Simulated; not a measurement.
# AuHg2Cu, PBE0: a self-consistent calculation at fixed positions

Program: an electronic-structure code (development build), plane waves with its own PAW datasets. The cell is a known structure type with other elements put in, at an estimated volume. It was generated, and needn't be a real material.

## Input

Lengths are in Å, energies in eV and positions fractional. Keys for the starting density, mixing and convergence are left out.

```yaml
crystal:
  lattice:
    - [4.109575, 0.0, 0.0]
    - [0.0, 4.109575, 0.0]
    - [0.0, 0.0, 4.020452]
  atoms:
    - { symbol: Au, position: [0.0, 0.0, 0.0], spin: 0.0 }
    - { symbol: Hg, position: [0.0, 0.5, 0.5], spin: 0.0 }
    - { symbol: Hg, position: [0.5, 0.0, 0.5], spin: 0.0 }
    - { symbol: Cu, position: [0.5, 0.5, 0.0], spin: 1.0 }
kpoints:
  mp_grid: { grid: [3, 3, 3], shift: [0, 0, 0] }
magnetization:
  spin_polarized: true
scf:
  occupations: { method: fermi_dirac }
hamiltonian:
  pseudopotentials: { kind: paw }
  xc: pbe0
basis:
  ecutwfc: 420
```

## Result

The hybrid ran on the mesh above. Its free energy and density were then corrected to a 5×5×5 mesh, by adding the change that a PBE run showed between the two meshes.

- Free energy: -47400.9197 eV per cell, -11850.2299 eV per atom (its zero depends on the PAW datasets)
- Valence electrons: 78
- k-points at the start of the run: 6
- Spin: collinear, with every site's spin moment under 0.01 μB

Electrons near each atom are the smooth valence density's integral over a sphere (radii in Å: Au 1.40, Hg 1.40, Cu 1.40). The spheres may overlap, only waves up to 11 Å⁻¹ are summed, and the values aren't ionic charges.

| Atom | Electrons |
|---|---|
| Au 1 | 17.90 |
| Hg 2 | 18.68 |
| Hg 3 | 18.68 |
| Cu 4 | 18.39 |

Long-wave Fourier components of the smooth valence density, as its integral over the cell times exp(-iG·r), in electrons:

| h k l | d, Å | Re | Im |
|---|---|---|---|
| 0 1 0 | 4.110 | -1.81 | 0.00 |
| 1 0 0 | 4.110 | -1.81 | 0.00 |
| 0 0 1 | 4.021 | 0.31 | 0.00 |
| 1 1 0 | 2.906 | 1.50 | 0.00 |
| 1 -1 0 | 2.906 | 1.50 | 0.00 |
| 0 1 1 | 2.874 | -3.05 | 0.00 |
| 0 1 -1 | 2.874 | -3.05 | 0.00 |
| 1 0 1 | 2.874 | -3.05 | 0.00 |
| 1 0 -1 | 2.874 | -3.05 | 0.00 |
| 1 1 1 | 2.355 | 41.3 | 0.00 |
| 1 1 -1 | 2.355 | 41.3 | 0.00 |
| 1 -1 1 | 2.355 | 41.3 | 0.00 |
| 1 -1 -1 | 2.355 | 41.3 | 0.00 |
| 0 2 0 | 2.055 | 35.3 | 0.00 |

This state isn't known to be the ground state.
